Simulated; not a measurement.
# Au2Fe2S5, LDA +U: a self-consistent calculation at fixed positions

Program: an electronic-structure code (development build), plane waves with its own PAW datasets. The cell is a crystal's, with a point defect. It was generated, and needn't be a real material.

## Input

Lengths are in Å, energies in eV and positions fractional. Keys for the starting density, mixing and convergence are left out.

```yaml
crystal:
  lattice:
    - [-0.008158, 5.643236, -0.01704]
    - [5.581885, -0.008158, 0.012911]
    - [2.773984, 2.834537, -5.619035]
  atoms:
    - { symbol: Au, position: [0.004491, 0.998906, 0.000692] }
    - { symbol: Au, position: [0.762597, 0.254553, 0.49053] }
    - { symbol: Fe, position: [0.50074, 0.492893, 0.999915] }
    - { symbol: Fe, position: [0.247922, 0.753834, 0.498233] }
    - { symbol: S, position: [0.380325, 0.414799, 0.747879] }
    - { symbol: S, position: [0.587254, 0.135235, 0.242109] }
    - { symbol: S, position: [0.868962, 0.846472, 0.751358] }
    - { symbol: S, position: [0.174334, 0.629458, 0.248126] }
    - { symbol: S, position: [0.303214, 0.259451, 0.495899] }
kpoints:
  mp_grid: { grid: [4, 4, 3], shift: [0.5, 0.5, 0.0] }
magnetization:
  spin_polarized: true
scf:
  occupations: { method: fermi_dirac }
hamiltonian:
  pseudopotentials: { kind: paw }
  xc: lda
  hubbard:
    projectors: all-electron-ortho-atomic
    sites: [{ species: Fe, l: d, u_eff: 2.29 }]
    double_counting: amf
basis:
  ecutwfc: 420
```

## Result

- Free energy: -38915.0311 eV per cell, -4323.8923 eV per atom (its zero depends on the PAW datasets)
- Energy extrapolated to zero smearing: -38914.9382 eV per cell
- Valence electrons: 100
- k-points at the start of the run: 24
- Spin: collinear
- Total spin moment of the cell: about 0.0 μB

Electrons near each atom are the smooth valence density's integral over a sphere (radii in Å: Au 1.40, Fe 1.40, S 1.32). The spheres may overlap, only waves up to 11 Å⁻¹ are summed, and the values aren't ionic charges. The spin moments are the program's own, from other spheres that don't overlap.

| Atom | Electrons | Spin moment, μB |
|---|---|---|
| Au 1 | 17.78 | 0.00 |
| Au 2 | 17.83 | 0.01 |
| Fe 3 | 15.71 | -2.32 |
| Fe 4 | 15.64 | 2.33 |
| S 5 | 5.38 | 0.02 |
| S 6 | 5.51 | -0.01 |
| S 7 | 5.34 | 0.01 |
| S 8 | 5.41 | -0.02 |
| S 9 | 5.36 | 0.03 |

Long-wave Fourier components of the smooth valence density, as its integral over the cell times exp(-iG·r), in electrons:

| h k l | d, Å | Re | Im |
|---|---|---|---|
| 0 0 1 | 5.617 | -4.29 | -1.26 |
| 1 0 1 | 5.055 | 0.52 | 3.46 |
| 1 0 0 | 5.030 | -0.10 | -4.06 |
| 0 1 0 | 5.008 | 0.08 | -5.28 |
| 0 1 1 | 4.990 | 0.02 | 4.30 |
| 1 -1 0 | 3.974 | 3.69 | -1.70 |
| 1 1 1 | 3.963 | 3.19 | -0.60 |
| 1 -1 1 | 3.256 | 45.5 | 11.6 |
| 1 1 2 | 3.240 | 45.6 | -9.85 |
| 1 1 0 | 3.236 | 46.5 | 11.0 |
| 1 -1 -1 | 3.233 | 45.9 | -12.5 |
| 1 0 2 | 3.129 | 0.85 | -1.33 |
| 0 1 -1 | 3.116 | 2.38 | 3.27 |
| 1 0 -1 | 3.111 | 0.79 | 1.05 |

This state isn't known to be the ground state.
